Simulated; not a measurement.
# Ti4O6, a composed functional: a self-consistent calculation at fixed positions

Program: an electronic-structure code (development build), plane waves with its own PAW datasets. The cell is strained, with displaced atoms. It was generated, and needn't be a real material.

## Input

Lengths are in Å, energies in eV and positions fractional. Keys for the starting density, mixing and convergence are left out.

```yaml
crystal:
  lattice:
    - [5.28261585, 0.00944392, 0.06163961]
    - [2.89815869, 4.4938646, 0.00246492]
    - [2.9413106, 1.56330934, 4.26036485]
  atoms:
    - { symbol: Ti, position: [0.12187894, 0.09491209, 0.08696426], spin: 1.0 }
    - { symbol: Ti, position: [0.39194018, 0.40863102, 0.38317036], spin: -1.0 }
    - { symbol: Ti, position: [0.89557528, 0.88134089, 0.9205039], spin: 1.0 }
    - { symbol: Ti, position: [0.59984509, 0.6066469, 0.60700958], spin: 1.0 }
    - { symbol: O, position: [0.71272474, 0.8057308, 0.2388779], spin: 0.6 }
    - { symbol: O, position: [0.25056118, 0.70977932, 0.80240919], spin: 0.6 }
    - { symbol: O, position: [0.81415179, 0.25311228, 0.69498688], spin: 0.6 }
    - { symbol: O, position: [0.29731613, 0.20079514, 0.76232041], spin: 0.6 }
    - { symbol: O, position: [0.74501196, 0.30131606, 0.2197232], spin: 0.6 }
    - { symbol: O, position: [0.20161749, 0.74867347, 0.28739049], spin: 0.6 }
kpoints:
  mp_grid: { grid: [5, 4, 4], shift: [0.5, 0.5, 0.0] }
magnetization:
  spin_polarized: true
scf:
  occupations: { method: fermi_dirac }
  lower_state_search: "off"
hamiltonian:
  pseudopotentials: { kind: paw }
  xc: { exchange: r2scan, correlation: pbe }
basis:
  ecutwfc: 500
```

## Result

- Free energy: -13407.8286 eV per cell, -1340.7829 eV per atom (its zero depends on the PAW datasets)
- Valence electrons: 84
- Spin: collinear
- Total spin moment of the cell: about 0.0 μB

Electrons near each atom are the smooth valence density's integral over a sphere (radii in Å: Ti 1.40, O 0.95). The spheres may overlap, only waves up to 11 Å⁻¹ are summed, and the values aren't ionic charges. The spin moments are the program's own, from other spheres that don't overlap.

| Atom | Electrons | Spin moment, μB |
|---|---|---|
| Ti 1 | 16.11 | 0.05 |
| Ti 2 | 15.73 | -0.06 |
| Ti 3 | 16.29 | -0.04 |
| Ti 4 | 15.46 | 0.07 |
| O 5 | 6.70 | 0.00 |
| O 6 | 6.62 | 0.00 |
| O 7 | 6.25 | 0.00 |
| O 8 | 6.57 | 0.00 |
| O 9 | 6.44 | 0.00 |
| O 10 | 6.59 | 0.00 |

Long-wave Fourier components of the smooth valence density, as its integral over the cell times exp(-iG·r), in electrons:

| h k l | d, Å | Re | Im |
|---|---|---|---|
| 1 1 1 | 4.461 | 1.84 | 0.09 |
| 0 0 1 | 4.237 | 2.37 | -1.11 |
| 0 1 0 | 4.222 | -0.26 | 1.73 |
| 1 0 0 | 4.122 | 0.06 | -1.16 |
| 1 0 1 | 3.719 | 18.3 | -1.16 |
| 0 1 1 | 3.679 | 19.7 | 1.54 |
| 1 1 0 | 3.658 | 17.2 | -0.25 |
| 1 1 2 | 2.700 | -30.1 | 0.16 |
| 1 2 1 | 2.669 | -30.1 | 1.25 |
| 2 1 1 | 2.632 | -30.0 | 0.72 |
| 0 1 -1 | 2.584 | 17.7 | 1.09 |
| 1 -1 0 | 2.539 | 17.1 | -0.83 |
| 1 0 -1 | 2.525 | 16.2 | -1.58 |
| 2 1 2 | 2.300 | -1.90 | 1.65 |

This state isn't known to be the ground state.
